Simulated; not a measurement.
# Pd3YbB, r2SCAN: a self-consistent calculation at fixed positions

Program: an electronic-structure code (development build), plane waves with its own PAW datasets. The cell matches entry 1511301 of the Crystallography Open Database, at 0.995 times its volume per atom.

## Input

Lengths are in Å, energies in eV and positions fractional. Keys for the starting density, mixing and convergence are left out.

```yaml
crystal:
  lattice:
    - [4.08115475, 0.0, 0.0]
    - [0.0, 4.08115475, 0.0]
    - [0.0, 0.0, 4.08115475]
  atoms:
    - { symbol: Pd, position: [0.0, 0.5, 0.5] }
    - { symbol: Pd, position: [0.5, 0.0, 0.5] }
    - { symbol: Pd, position: [0.5, 0.5, 0.0] }
    - { symbol: Yb, position: [0.0, 0.0, 0.0] }
    - { symbol: B, position: [0.5, 0.5, 0.5] }
kpoints:
  mp_grid: { grid: [5, 5, 5], shift: [0.5, 0.5, 0.5] }
magnetization:
  spin_polarized: true
scf:
  occupations: { method: gaussian, width: 0.157 }
hamiltonian:
  pseudopotentials: { kind: paw }
  xc: r2scan
basis:
  ecutwfc: 500
```

## Result

- Free energy: -34921.9138 eV per cell, -6984.3828 eV per atom (its zero depends on the PAW datasets)
- Energy extrapolated to zero smearing: -34921.8718 eV per cell
- Valence electrons: 81
- k-points at the start of the run: 63 (the crystal's symmetry wasn't imposed)
- Spin: collinear
- Total spin moment of the cell: about 0.4 μB

Electrons near each atom are the smooth valence density's integral over a sphere (radii in Å: Pd 1.40, Yb 1.40, B 1.15). The spheres may overlap, only waves up to 11 Å⁻¹ are summed, and the values aren't ionic charges. The spin moments are the program's own, from other spheres that don't overlap.

| Atom | Electrons | Spin moment, μB |
|---|---|---|
| Pd 1 | 17.79 | 0.01 |
| Pd 2 | 17.79 | 0.01 |
| Pd 3 | 17.79 | 0.01 |
| Yb 4 | 22.24 | 0.36 |
| B 5 | 3.59 | 0.00 |

Long-wave Fourier components of the smooth valence density, as its integral over the cell times exp(-iG·r), in electrons:

| h k l | d, Å | Re | Im |
|---|---|---|---|
| 0 0 1 | 4.081 | 3.07 | 0.00 |
| 0 1 0 | 4.081 | 3.07 | 0.00 |
| 1 0 0 | 4.081 | 3.07 | 0.00 |
| 0 1 1 | 2.886 | 6.01 | 0.00 |
| 0 1 -1 | 2.886 | 6.01 | 0.00 |
| 1 0 1 | 2.886 | 6.01 | 0.00 |
| 1 0 -1 | 2.886 | 6.01 | 0.00 |
| 1 1 0 | 2.886 | 6.01 | 0.00 |
| 1 -1 0 | 2.886 | 6.01 | 0.00 |
| 1 1 1 | 2.356 | 40.6 | 0.00 |
| 1 1 -1 | 2.356 | 40.6 | 0.00 |
| 1 -1 1 | 2.356 | 40.6 | 0.00 |
| 1 -1 -1 | 2.356 | 40.6 | 0.00 |
| 0 0 2 | 2.041 | 35.5 | 0.00 |

This state isn't known to be the ground state.
